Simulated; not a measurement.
# Er2Hg2Ge2Se8, PBE: a self-consistent calculation at fixed positions

Program: an electronic-structure code (development build), plane waves with its own PAW datasets. The cell is disordered. It was generated, and needn't be a real material.

## Input

Lengths are in Å, energies in eV and positions fractional. Keys for the starting density, mixing and convergence are left out.

```yaml
crystal:
  lattice:
    - [8.679009, 0.745396, -0.274004]
    - [0.799108, 7.113337, 1.1209]
    - [-1.459329, 1.193363, 7.0819]
  atoms:
    - { symbol: Er, position: [0.695488, 0.452898, 0.893821] }
    - { symbol: Er, position: [0.193307, 0.498205, 0.114949] }
    - { symbol: Hg, position: [0.863666, 0.606398, 0.293045] }
    - { symbol: Hg, position: [0.499079, 0.721756, 0.206833] }
    - { symbol: Ge, position: [0.695976, 0.109341, 0.656102] }
    - { symbol: Ge, position: [0.014949, 0.873114, 0.676705] }
    - { symbol: Se, position: [0.365774, 0.850817, 0.764039] }
    - { symbol: Se, position: [0.082602, 0.879926, 0.302508] }
    - { symbol: Se, position: [0.408355, 0.158759, 0.957889] }
    - { symbol: Se, position: [0.062858, 0.162489, 0.923212] }
    - { symbol: Se, position: [0.741039, 0.034152, 0.28863] }
    - { symbol: Se, position: [0.310262, 0.520246, 0.605596] }
    - { symbol: Se, position: [0.43253, 0.032766, 0.390052] }
    - { symbol: Se, position: [0.125796, 0.232663, 0.540142] }
kpoints:
  mp_grid: { grid: [3, 3, 3], shift: [0.5, 0.0, 0.0] }
magnetization:
  spin_polarized: false
scf:
  occupations: { method: fermi_dirac }
  lower_state_search: "off"
hamiltonian:
  pseudopotentials: { kind: paw }
  xc: pbe
basis:
  ecutwfc: 420
```

## Result

- Free energy: -104141.6797 eV per cell, -7438.6914 eV per atom (its zero depends on the PAW datasets)
- Energy extrapolated to zero smearing: -104140.9844 eV per cell
- Valence electrons: 240
- k-points at the start of the run: 14
- Spin: not polarised

Electrons near each atom are the smooth valence density's integral over a sphere (radii in Å: Er 1.40, Hg 1.40, Ge 1.40, Se 1.40). The spheres may overlap, only waves up to 11 Å⁻¹ are summed, and the values aren't ionic charges.

| Atom | Electrons |
|---|---|
| Er 1 | 19.78 |
| Er 2 | 19.80 |
| Hg 3 | 18.48 |
| Hg 4 | 18.50 |
| Ge 5 | 12.38 |
| Ge 6 | 12.44 |
| Se 7 | 14.73 |
| Se 8 | 14.71 |
| Se 9 | 14.71 |
| Se 10 | 14.73 |
| Se 11 | 14.74 |
| Se 12 | 14.69 |
| Se 13 | 14.70 |
| Se 14 | 14.73 |

Long-wave Fourier components of the smooth valence density, as its integral over the cell times exp(-iG·r), in electrons:

| h k l | d, Å | Re | Im |
|---|---|---|---|
| 1 0 0 | 8.201 | -2.71 | -23.4 |
| 0 0 1 | 6.726 | 0.65 | -13.2 |
| 0 1 0 | 6.686 | 13.5 | 2.09 |
| 1 0 -1 | 6.131 | -21.5 | 6.43 |
| 1 1 0 | 6.034 | -3.44 | -4.82 |
| 0 1 1 | 5.845 | 5.10 | -5.03 |
| 1 -1 -1 | 4.793 | -5.92 | -13.1 |
| 1 1 1 | 4.728 | 13.9 | 10.7 |
| 1 -1 0 | 4.612 | -4.87 | 5.14 |
| 1 0 1 | 4.596 | -0.58 | -3.04 |
| 1 1 -1 | 4.287 | -11.4 | -49.8 |
| 2 0 0 | 4.100 | -4.99 | -7.23 |
| 0 1 -1 | 4.093 | -54.1 | -16.0 |
| 2 0 -1 | 4.054 | -3.05 | 0.76 |

This state isn't known to be the ground state.
